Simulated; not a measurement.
# Sc4Sn4Mg2, a composed functional: a self-consistent calculation at fixed positions

Program: an electronic-structure code (development build), plane waves with its own PAW datasets. The cell is a known structure type with other elements put in, at an estimated volume, with no exact symmetry. It was generated, and needn't be a real material.

## Input

Lengths are in Å, energies in eV and positions fractional. Keys for the starting density, mixing and convergence are left out.

```yaml
crystal:
  lattice:
    - [7.61144444, 0.04152326, 0.03043965]
    - [0.04152326, 7.57646105, -0.03724006]
    - [0.01665634, -0.0203769, 4.12817708]
  atoms:
    - { symbol: Sc, position: [0.16473, 0.67774, 0.502313] }
    - { symbol: Sc, position: [0.323824, 0.176692, 0.499208] }
    - { symbol: Sc, position: [0.833551, 0.318713, 0.480015] }
    - { symbol: Sc, position: [0.667999, 0.827785, 0.498774] }
    - { symbol: Sn, position: [0.371581, 0.873114, 0.995708] }
    - { symbol: Sn, position: [0.130441, 0.381791, 0.994857] }
    - { symbol: Sn, position: [0.635152, 0.122358, 0.998414] }
    - { symbol: Sn, position: [0.875149, 0.632145, 0.999875] }
    - { symbol: Mg, position: [0.000324, 0.005604, 2.1e-05] }
    - { symbol: Mg, position: [0.502772, 0.50458, 0.98949] }
kpoints:
  mp_grid: { grid: [3, 3, 4], shift: [0.0, 0.0, 0.0] }
magnetization:
  spin_polarized: false
scf:
  occupations: { method: fermi_dirac, width: 0.0225 }
  lower_state_search: "off"
hamiltonian:
  pseudopotentials: { kind: paw }
  xc: { exchange: { rpbe: 0.6, b88: 0.4 }, correlation: pbesol }
basis:
  ecutwfc: 420
```

## Result

- Free energy: -36624.3703 eV per cell, -3662.4370 eV per atom (its zero depends on the PAW datasets)
- Energy extrapolated to zero smearing: -36624.3659 eV per cell
- Valence electrons: 120
- k-points at the start of the run: 19
- Spin: not polarised

Electrons near each atom are the smooth valence density's integral over a sphere (radii in Å: Sc 1.40, Sn 1.40, Mg 1.40). The spheres may overlap, only waves up to 11 Å⁻¹ are summed, and the values aren't ionic charges.

| Atom | Electrons |
|---|---|
| Sc 1 | 9.46 |
| Sc 2 | 9.42 |
| Sc 3 | 9.44 |
| Sc 4 | 9.46 |
| Sn 5 | 12.47 |
| Sn 6 | 12.50 |
| Sn 7 | 12.48 |
| Sn 8 | 12.49 |
| Mg 9 | 8.89 |
| Mg 10 | 8.86 |

Long-wave Fourier components of the smooth valence density, as its integral over the cell times exp(-iG·r), in electrons:

| h k l | d, Å | Re | Im |
|---|---|---|---|
| 1 0 0 | 7.611 | 1.19 | 0.01 |
| 0 1 0 | 7.576 | 0.65 | 0.76 |
| 1 1 0 | 5.399 | -12.6 | 0.66 |
| 1 -1 0 | 5.340 | -12.9 | 1.74 |
| 0 0 1 | 4.128 | 25.5 | 0.27 |
| 2 0 0 | 3.805 | -2.39 | -0.75 |
| 0 2 0 | 3.788 | -2.58 | -0.97 |
| 1 0 1 | 3.641 | 1.12 | -0.55 |
| 0 1 -1 | 3.640 | 0.49 | 1.04 |
| 1 0 -1 | 3.616 | -1.35 | 1.24 |
| 0 1 1 | 3.610 | -1.21 | 0.64 |
| 2 1 0 | 3.416 | -5.76 | 2.13 |
| 1 2 0 | 3.406 | 6.44 | -1.64 |
| 2 -1 0 | 3.386 | 3.15 | -1.17 |

This state isn't known to be the ground state.
